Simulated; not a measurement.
# Si6Ni3Dy2, PBE: a self-consistent calculation at fixed positions

Program: an electronic-structure code (development build), plane waves with its own PAW datasets. The cell is a known structure type with other elements put in, then strained and with its atoms displaced. It was generated, and needn't be a real material.

## Input

Lengths are in Å, energies in eV and positions fractional. Keys for the starting density, mixing and convergence are left out.

```yaml
crystal:
  lattice:
    - [4.350561, 5.084221, -0.032483]
    - [4.231216, -4.977748, 0.053308]
    - [-0.009362, 0.034408, -3.880712]
  atoms:
    - { symbol: Si, position: [0.32417, 0.322253, 0.494462] }
    - { symbol: Si, position: [0.681147, 0.675027, 0.522488] }
    - { symbol: Ni, position: [0.002062, 0.995514, 0.49486] }
    - { symbol: Si, position: [0.381538, 0.082451, 0.509785] }
    - { symbol: Si, position: [0.6094, 0.929064, 0.502434] }
    - { symbol: Si, position: [0.074058, 0.398983, 0.491625] }
    - { symbol: Si, position: [0.928491, 0.619542, 0.500755] }
    - { symbol: Ni, position: [0.218621, 0.20863, 0.003678] }
    - { symbol: Ni, position: [0.781214, 0.779386, 0.992467] }
    - { symbol: Dy, position: [0.265044, 0.727909, 0.991589] }
    - { symbol: Dy, position: [0.727284, 0.275482, 0.016119] }
kpoints:
  mp_grid: { grid: [3, 3, 5], shift: [0.5, 0.0, 0.0] }
magnetization:
  spin_polarized: false
scf:
  occupations: { method: fermi_dirac }
  lower_state_search: "off"
hamiltonian:
  pseudopotentials: { kind: paw }
  xc: pbe
basis:
  ecutwfc: 420
```

## Result

- Free energy: -42525.0071 eV per cell, -3865.9097 eV per atom (its zero depends on the PAW datasets)
- Energy extrapolated to zero smearing: -42524.2460 eV per cell
- Valence electrons: 118
- k-points at the start of the run: 23
- Spin: not polarised

Electrons near each atom are the smooth valence density's integral over a sphere (radii in Å: Si 1.40, Ni 1.38, Dy 1.40). The spheres may overlap, only waves up to 11 Å⁻¹ are summed, and the values aren't ionic charges.

| Atom | Electrons |
|---|---|
| Si 1 | 5.08 |
| Si 2 | 5.12 |
| Ni 3 | 17.66 |
| Si 4 | 4.72 |
| Si 5 | 4.48 |
| Si 6 | 4.57 |
| Si 7 | 4.73 |
| Ni 8 | 18.15 |
| Ni 9 | 18.19 |
| Dy 10 | 17.94 |
| Dy 11 | 17.91 |

Long-wave Fourier components of the smooth valence density, as its integral over the cell times exp(-iG·r), in electrons:

| h k l | d, Å | Re | Im |
|---|---|---|---|
| 1 0 0 | 6.607 | 17.5 | -0.45 |
| 0 1 0 | 6.451 | 17.0 | 0.87 |
| 1 -1 0 | 5.029 | 17.8 | -3.37 |
| 1 1 0 | 4.290 | 6.81 | -0.08 |
| 0 0 1 | 3.880 | 33.0 | -0.57 |
| 1 0 1 | 3.357 | -10.2 | -0.36 |
| 0 1 -1 | 3.347 | -7.68 | 0.12 |
| 1 0 -1 | 3.335 | -11.9 | 0.61 |
| 2 0 0 | 3.304 | -38.0 | -1.59 |
| 0 1 1 | 3.303 | -14.3 | -0.30 |
| 0 2 0 | 3.225 | -36.4 | -0.82 |
| 2 -1 0 | 3.149 | 26.6 | -0.38 |
| 1 -1 1 | 3.099 | -12.0 | -0.48 |
| 1 -2 0 | 3.097 | 29.6 | -1.00 |

This state isn't known to be the ground state.
